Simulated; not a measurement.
# O3PbTi, r2SCANh: a self-consistent calculation at fixed positions

Program: an electronic-structure code (development build), plane waves with its own PAW datasets. The cell is strained, with displaced atoms. It was generated, and needn't be a real material.

## Input

Lengths are in Å, energies in eV and positions fractional. Keys for the starting density, mixing and convergence are left out.

```yaml
crystal:
  lattice:
    - [4.10840986, -0.06329467, -0.11896566]
    - [-0.06329467, 4.1565647, -0.00996974]
    - [-0.126002, -0.01055941, 4.20445117]
  atoms:
    - { symbol: O, position: [0.49626029, 0.99045588, 0.61587214] }
    - { symbol: O, position: [0.99893221, 0.48665507, 0.61109896] }
    - { symbol: O, position: [0.49622488, 0.50380023, 0.14090143] }
    - { symbol: Pb, position: [0.00402866, 0.0045263, 0.99866158] }
    - { symbol: Ti, position: [0.49513794, 0.49304784, 0.53221805], spin: 1.0 }
kpoints:
  mp_grid: { grid: [3, 3, 3], shift: [0, 0, 0] }
magnetization:
  spin_polarized: true
scf:
  occupations: { method: fermi_dirac }
hamiltonian:
  pseudopotentials: { kind: paw }
  xc: r2scanh
basis:
  ecutwfc: 500
```

## Result

The hybrid ran on the mesh above. Its free energy and density were then corrected to a 5×4×4 mesh, by adding the change that an r2SCAN run showed between the two meshes.

- Free energy: -16132.9756 eV per cell, -3226.5951 eV per atom (its zero depends on the PAW datasets)
- Valence electrons: 44
- k-points at the start of the run: 14
- Spin: collinear, with every site's spin moment under 0.01 μB

Electrons near each atom are the smooth valence density's integral over a sphere (radii in Å: O 0.95, Pb 1.40, Ti 1.40). The spheres may overlap, only waves up to 11 Å⁻¹ are summed, and the values aren't ionic charges.

| Atom | Electrons |
|---|---|
| O 1 | 5.66 |
| O 2 | 5.66 |
| O 3 | 5.79 |
| Pb 4 | 11.72 |
| Ti 5 | 11.87 |

Long-wave Fourier components of the smooth valence density, as the integral over the cell of the density times exp(-iG·r), in electrons:

| h k l | d, Å | Re | Im |
|---|---|---|---|
| 0 0 1 | 4.199 | -3.62 | 4.63 |
| 0 1 0 | 4.155 | -4.31 | -0.65 |
| 1 0 0 | 4.101 | -4.32 | -0.72 |
| 1 0 -1 | 3.025 | 11.5 | -2.05 |
| 1 -1 0 | 2.965 | 9.84 | 0.66 |
| 0 1 -1 | 2.963 | 11.3 | -1.98 |
| 0 1 1 | 2.944 | 11.6 | 2.48 |
| 1 1 0 | 2.875 | 9.57 | -0.64 |
| 1 0 1 | 2.851 | 10.9 | 1.97 |
| 1 -1 -1 | 2.467 | 8.51 | 6.79 |
| 1 1 -1 | 2.424 | 7.83 | 6.55 |
| 1 -1 1 | 2.380 | 7.86 | -6.77 |
| 1 1 1 | 2.323 | 8.04 | -6.70 |
| 0 0 2 | 2.099 | 9.52 | -11.5 |

This state isn't known to be the ground state. A hybrid can settle in a wrong state on a partly filled d or f shell, so these values are doubtful.
